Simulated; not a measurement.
# O6NiSr2Mo, a composed functional: a self-consistent calculation at fixed positions

Program: an electronic-structure code (development build), plane waves with its own PAW datasets. The cell is strained, with displaced atoms. It was generated, and needn't be a real material.

## Input

Lengths are in Å, energies in eV and positions fractional. Keys for the starting density, mixing and convergence are left out.

```yaml
crystal:
  lattice:
    - [0.017571, 4.001732, 4.045154]
    - [4.039786, 0.007913, 4.054813]
    - [4.064153, 4.035758, -0.016454]
  atoms:
    - { symbol: O, position: [0.720192, 0.289775, 0.234676] }
    - { symbol: O, position: [0.266664, 0.690883, 0.2603] }
    - { symbol: O, position: [0.199313, 0.804659, 0.74752] }
    - { symbol: O, position: [0.673821, 0.282718, 0.755736] }
    - { symbol: O, position: [0.269622, 0.25407, 0.739792] }
    - { symbol: O, position: [0.767272, 0.749339, 0.200608] }
    - { symbol: Ni, position: [0.524412, 0.525467, 0.480108] }
    - { symbol: Sr, position: [0.215035, 0.269884, 0.275617] }
    - { symbol: Sr, position: [0.724287, 0.730967, 0.74603] }
    - { symbol: Mo, position: [0.035872, 0.041257, 0.944644] }
kpoints:
  mp_grid: { grid: [4, 4, 4], shift: [0.0, 0.5, 0.0] }
magnetization:
  spin_polarized: false
scf:
  occupations: { method: fermi_dirac, width: 0.0203 }
  lower_state_search: "off"
hamiltonian:
  pseudopotentials: { kind: paw }
  xc:
    exchange: { pbe: { weight: 1.0, kappa: 0.768, mu: 0.2496 } }
    correlation: pbesol
basis:
  ecutwfc: 420
```

## Result

- Free energy: -21403.5387 eV per cell, -2140.3539 eV per atom (its zero depends on the PAW datasets)
- Energy extrapolated to zero smearing: -21403.5346 eV per cell
- Valence electrons: 88
- k-points at the start of the run: 32
- Spin: not polarised

Electrons near each atom are the smooth valence density's integral over a sphere (radii in Å: O 0.95, Ni 1.38, Sr 1.40, Mo 1.40). The spheres may overlap, only waves up to 11 Å⁻¹ are summed, and the values aren't ionic charges.

| Atom | Electrons |
|---|---|
| O 1 | 5.60 |
| O 2 | 5.59 |
| O 3 | 5.74 |
| O 4 | 5.67 |
| O 5 | 5.72 |
| O 6 | 5.61 |
| Ni 7 | 18.42 |
| Sr 8 | 8.04 |
| Sr 9 | 8.03 |
| Mo 10 | 13.26 |

Long-wave Fourier components of the smooth valence density, as its integral over the cell times exp(-iG·r), in electrons:

| h k l | d, Å | Re | Im |
|---|---|---|---|
| 0 0 1 | 4.692 | -5.39 | 1.73 |
| 1 1 1 | 4.667 | -4.04 | 1.74 |
| 0 1 0 | 4.654 | -9.84 | -0.51 |
| 1 0 0 | 4.640 | -7.42 | -0.05 |
| 1 1 0 | 4.058 | 20.8 | -7.83 |
| 0 1 1 | 4.043 | 22.6 | 5.78 |
| 1 0 1 | 4.015 | 22.5 | 1.78 |
| 1 0 -1 | 2.866 | 18.4 | -2.41 |
| 1 1 2 | 2.864 | 19.4 | 1.09 |
| 0 1 -1 | 2.863 | 18.6 | -9.70 |
| 1 2 1 | 2.862 | 18.3 | -1.85 |
| 2 1 1 | 2.845 | 19.3 | -4.96 |
| 1 -1 0 | 2.834 | 22.6 | -4.23 |
| 1 1 -1 | 2.452 | -7.44 | 0.75 |

This state isn't known to be the ground state.
